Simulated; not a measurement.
# O4I2Bi2Ba2, r2SCAN: a self-consistent calculation at fixed positions

Program: an electronic-structure code (development build), plane waves with its own PAW datasets. The cell is a slab in vacuum. It was generated, and needn't be a real material.

## Input

Lengths are in Å, energies in eV and positions fractional. Keys for the starting density, mixing and convergence are left out.

```yaml
crystal:
  lattice:
    - [7.714985, 0.0, 0.0]
    - [-0.263248, 5.967208, 0.0]
    - [0.0, 0.0, 13.739745]
  atoms:
    - { symbol: O, position: [0.975894, 0.00651, 0.023781] }
    - { symbol: O, position: [0.847582, 0.421185, 0.262307] }
    - { symbol: O, position: [0.810794, 0.946276, 0.239951] }
    - { symbol: O, position: [0.964557, 0.51884, 0.029175] }
    - { symbol: I, position: [0.194764, 0.658683, 0.413105] }
    - { symbol: I, position: [0.36152, 0.232492, 0.224849] }
    - { symbol: Bi, position: [0.607364, 0.711598, 0.306153] }
    - { symbol: Bi, position: [0.876831, 0.150793, 0.379835] }
    - { symbol: Ba, position: [0.063957, 0.738831, 0.174911] }
    - { symbol: Ba, position: [0.697411, 0.205315, 0.1082] }
kpoints:
  mp_grid: { grid: [3, 3, 1], shift: [0.0, 0.5, 0.0] }
magnetization:
  spin_polarized: false
scf:
  occupations: { method: fermi_dirac, width: 0.0299 }
  lower_state_search: "off"
hamiltonian:
  pseudopotentials: { kind: paw }
  xc: r2scan
basis:
  ecutwfc: 500
```

## Result

- Free energy: -54078.8509 eV per cell, -5407.8851 eV per atom (its zero depends on the PAW datasets)
- Energy extrapolated to zero smearing: -54078.8300 eV per cell
- Valence electrons: 108
- k-points at the start of the run: 5
- Spin: not polarised

Electrons near each atom are the smooth valence density's integral over a sphere (radii in Å: O 0.95, I 1.40, Bi 1.40, Ba 1.40). The spheres may overlap, only waves up to 11 Å⁻¹ are summed, and the values aren't ionic charges.

| Atom | Electrons |
|---|---|
| O 1 | 5.31 |
| O 2 | 5.52 |
| O 3 | 5.62 |
| O 4 | 5.33 |
| I 5 | 15.07 |
| I 6 | 15.15 |
| Bi 7 | 12.58 |
| Bi 8 | 12.55 |
| Ba 9 | 7.39 |
| Ba 10 | 7.37 |

Long-wave Fourier components of the smooth valence density, as the integral over the cell of the density times exp(-iG·r), in electrons:

| h k l | d, Å | Re | Im |
|---|---|---|---|
| 0 0 1 | 13.740 | -3.65 | -76.2 |
| 1 0 0 | 7.707 | 16.7 | 7.59 |
| 0 0 2 | 6.870 | -19.9 | 12.6 |
| 1 0 1 | 6.722 | 10.7 | 5.61 |
| 1 0 -1 | 6.722 | -3.33 | 9.57 |
| 0 1 0 | 5.967 | -0.31 | -0.29 |
| 0 1 1 | 5.473 | 2.38 | -11.4 |
| 0 1 -1 | 5.473 | 7.26 | -10.4 |
| 1 0 2 | 5.128 | 19.8 | -2.52 |
| 1 0 -2 | 5.128 | 19.1 | -9.25 |
| 1 -1 0 | 4.822 | -6.81 | 5.93 |
| 1 1 0 | 4.621 | 9.39 | 15.6 |
| 0 0 3 | 4.580 | 12.3 | -3.24 |
| 1 -1 1 | 4.550 | 7.88 | -18.8 |

This state isn't known to be the ground state.
